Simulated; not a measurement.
# ClRh2Pb2, PBEsol: a self-consistent calculation at fixed positions

Program: an electronic-structure code (development build), plane waves with its own PAW datasets. The cell is a known structure type with other elements put in, at an estimated volume. It was generated, and needn't be a real material.

## Input

Lengths are in Å, energies in eV and positions fractional. Keys for the starting density, mixing and convergence are left out.

```yaml
crystal:
  lattice:
    - [0.0, 4.49132, 0.0]
    - [4.49132, 0.0, 0.0]
    - [2.24566, 2.24566, -5.519837]
  atoms:
    - { symbol: Cl, position: [0.0, 0.0, 0.0] }
    - { symbol: Rh, position: [0.75, 0.25, 0.5] }
    - { symbol: Rh, position: [0.25, 0.75, 0.5] }
    - { symbol: Pb, position: [0.375, 0.375, 0.25] }
    - { symbol: Pb, position: [0.625, 0.625, 0.75] }
kpoints:
  mp_grid: { grid: [4, 4, 3], shift: [0.5, 0.5, 0.0] }
magnetization:
  spin_polarized: false
scf:
  occupations: { method: fermi_dirac }
  lower_state_search: "off"
hamiltonian:
  pseudopotentials: { kind: paw }
  xc: pbesol
basis:
  ecutwfc: 420
```

## Result

- Free energy: -37246.9978 eV per cell, -7449.3996 eV per atom (its zero depends on the PAW datasets)
- Energy extrapolated to zero smearing: -37246.9455 eV per cell
- Valence electrons: 69
- k-points at the start of the run: 16
- Spin: not polarised

Electrons near each atom are the smooth valence density's integral over a sphere (radii in Å: Cl 1.28, Rh 1.40, Pb 1.40). The spheres may overlap, only waves up to 11 Å⁻¹ are summed, and the values aren't ionic charges.

| Atom | Electrons |
|---|---|
| Cl 1 | 6.06 |
| Rh 2 | 16.24 |
| Rh 3 | 16.24 |
| Pb 4 | 12.25 |
| Pb 5 | 12.25 |

Long-wave Fourier components of the smooth valence density, as its integral over the cell times exp(-iG·r), in electrons:

| h k l | d, Å | Re | Im |
|---|---|---|---|
| 0 0 1 | 5.520 | -23.6 | 0.00 |
| 0 1 0 | 4.160 | -8.85 | 0.00 |
| 0 1 1 | 4.160 | -8.85 | 0.00 |
| 1 0 0 | 4.160 | -8.85 | 0.00 |
| 1 0 1 | 4.160 | -8.85 | 0.00 |
| 1 1 1 | 3.176 | -2.86 | 0.00 |
| 1 -1 0 | 3.176 | -2.86 | 0.00 |
| 0 1 2 | 2.846 | 13.2 | 0.00 |
| 0 1 -1 | 2.846 | 13.2 | 0.00 |
| 1 0 2 | 2.846 | 13.2 | 0.00 |
| 1 0 -1 | 2.846 | 13.2 | 0.00 |
| 0 0 2 | 2.760 | 9.39 | 0.00 |
| 1 1 0 | 2.753 | 22.9 | 0.00 |
| 1 1 2 | 2.753 | 22.9 | 0.00 |

This state isn't known to be the ground state.
